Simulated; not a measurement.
# Ru2O4, a composed functional: a self-consistent calculation at fixed positions

Program: an electronic-structure code (development build), plane waves with its own PAW datasets. The cell matches entry 1538150 of the Crystallography Open Database, at 1.017 times its volume per atom.

## Input

Lengths are in Å, energies in eV and positions fractional. Keys for the starting density, mixing and convergence are left out.

```yaml
crystal:
  lattice:
    - [4.54513005, 0.0, 0.0]
    - [0.0, 4.54513005, 0.0]
    - [0.0, 0.0, 3.13332417]
  atoms:
    - { symbol: Ru, position: [0.0, 0.0, 0.0] }
    - { symbol: Ru, position: [0.5, 0.5, 0.5] }
    - { symbol: O, position: [0.31, 0.31, 0.0] }
    - { symbol: O, position: [0.19, 0.81, 0.5] }
    - { symbol: O, position: [0.69, 0.69, 0.0] }
    - { symbol: O, position: [0.81, 0.19, 0.5] }
kpoints:
  mp_grid: { grid: [4, 4, 6], shift: [0.5, 0.5, 0.0] }
magnetization:
  spin_polarized: false
scf:
  occupations: { method: fermi_dirac }
  lower_state_search: "off"
hamiltonian:
  pseudopotentials: { kind: paw }
  xc: { exchange: { slater: 0.86, pbe: 0.14 }, correlation: pbe }
basis:
  ecutwfc: 420
```

## Result

- Free energy: -13663.4595 eV per cell, -2277.2432 eV per atom (its zero depends on the PAW datasets)
- Energy extrapolated to zero smearing: -13663.3938 eV per cell
- Valence electrons: 56
- k-points at the start of the run: 12
- Spin: not polarised

Electrons near each atom are the smooth valence density's integral over a sphere (radii in Å: Ru 1.40, O 0.95). The spheres may overlap, only waves up to 11 Å⁻¹ are summed, and the values aren't ionic charges.

| Atom | Electrons |
|---|---|
| Ru 1 | 15.73 |
| Ru 2 | 15.73 |
| O 3 | 5.65 |
| O 4 | 5.65 |
| O 5 | 5.65 |
| O 6 | 5.65 |

Long-wave Fourier components of the smooth valence density, as its integral over the cell times exp(-iG·r), in electrons:

| h k l | d, Å | Re | Im |
|---|---|---|---|
| 1 1 0 | 3.214 | 22.4 | 0.00 |
| 1 -1 0 | 3.214 | 22.4 | 0.00 |
| 0 1 1 | 2.580 | 10.5 | 0.00 |
| 0 1 -1 | 2.580 | 10.5 | 0.00 |
| 1 0 1 | 2.580 | 10.5 | 0.00 |
| 1 0 -1 | 2.580 | 10.5 | 0.00 |
| 0 2 0 | 2.273 | 3.98 | 0.00 |
| 2 0 0 | 2.273 | 3.98 | 0.00 |
| 1 1 1 | 2.244 | -11.6 | 0.00 |
| 1 1 -1 | 2.244 | -11.6 | 0.00 |
| 1 -1 1 | 2.244 | 11.6 | 0.00 |
| 1 -1 -1 | 2.244 | 11.6 | 0.00 |
| 1 2 0 | 2.033 | 7.73 | 0.00 |
| 1 -2 0 | 2.033 | -7.73 | 0.00 |

This state isn't known to be the ground state.
